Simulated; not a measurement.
# Fe2Li2Se2O2, r2SCAN +U: a self-consistent calculation at fixed positions

Program: an electronic-structure code (development build), plane waves with its own PAW datasets. The cell is a known structure type with other elements put in, then strained and with its atoms displaced. It was generated, and needn't be a real material.

## Input

Lengths are in Å, energies in eV and positions fractional. Keys for the starting density, mixing and convergence are left out.

```yaml
crystal:
  lattice:
    - [1.761612, 3.068662, -0.009307]
    - [-1.768977, 3.072915, -0.007403]
    - [-0.005758, -0.029183, 10.676536]
  atoms:
    - { symbol: Fe, position: [0.101907, 0.961314, 0.441659] }
    - { symbol: Fe, position: [0.958842, 0.019755, 0.936457] }
    - { symbol: Li, position: [0.385058, 0.293815, 0.721965] }
    - { symbol: Li, position: [0.662881, 0.633131, 0.206378] }
    - { symbol: Se, position: [0.683698, 0.678977, 0.539456] }
    - { symbol: Se, position: [0.335782, 0.248724, 0.023557] }
    - { symbol: O, position: [0.971586, 0.03836, 0.279234] }
    - { symbol: O, position: [0.000977, 0.981215, 0.782594] }
kpoints:
  mp_grid: { grid: [6, 6, 2], shift: [0.0, 0.0, 0.0] }
magnetization:
  spin_polarized: true
scf:
  occupations: { method: fermi_dirac, width: 0.043 }
hamiltonian:
  pseudopotentials: { kind: paw }
  xc: r2scan
  hubbard:
    projectors: all-electron-ortho-atomic
    sites: [{ species: Fe, l: d, u: 6.15, j: 0.92 }]
basis:
  ecutwfc: 500
```

## Result

- Free energy: -21471.7967 eV per cell, -2683.9746 eV per atom (its zero depends on the PAW datasets)
- Energy extrapolated to zero smearing: -21471.7864 eV per cell
- Valence electrons: 82
- k-points at the start of the run: 40
- Spin: collinear
- Total spin moment of the cell: about 6.0 μB

Electrons near each atom are the smooth valence density's integral over a sphere (radii in Å: Fe 1.40, Li 1.40, Se 1.40, O 0.95). The spheres may overlap, only waves up to 11 Å⁻¹ are summed, and the values aren't ionic charges. The spin moments are the program's own, from other spheres that don't overlap.

| Atom | Electrons | Spin moment, μB |
|---|---|---|
| Fe 1 | 16.28 | 2.77 |
| Fe 2 | 16.92 | 2.48 |
| Li 3 | 2.89 | 0.01 |
| Li 4 | 2.82 | 0.00 |
| Se 5 | 15.48 | -0.14 |
| Se 6 | 15.58 | -0.14 |
| O 7 | 5.65 | -0.05 |
| O 8 | 5.76 | 0.03 |

Long-wave Fourier components of the smooth valence density, as its integral over the cell times exp(-iG·r), in electrons:

| h k l | d, Å | Re | Im |
|---|---|---|---|
| 0 0 1 | 10.676 | 0.49 | 1.99 |
| 0 0 2 | 5.338 | 31.2 | 10.9 |
| 0 0 3 | 3.559 | 0.21 | 3.35 |
| 1 1 0 | 3.071 | 13.0 | -5.60 |
| 0 1 0 | 3.064 | 25.1 | -0.71 |
| 1 0 0 | 3.058 | 16.8 | -2.12 |
| 1 1 -1 | 2.955 | 1.64 | 18.3 |
| 1 1 1 | 2.947 | -5.09 | 18.2 |
| 0 1 -1 | 2.946 | 5.63 | -23.0 |
| 0 1 1 | 2.944 | 3.58 | -22.9 |
| 1 0 -1 | 2.942 | 4.27 | -9.71 |
| 1 0 1 | 2.937 | -3.37 | -9.02 |
| 0 0 4 | 2.669 | 23.1 | 4.01 |
| 1 1 -2 | 2.668 | -5.18 | -27.4 |

This state isn't known to be the ground state.
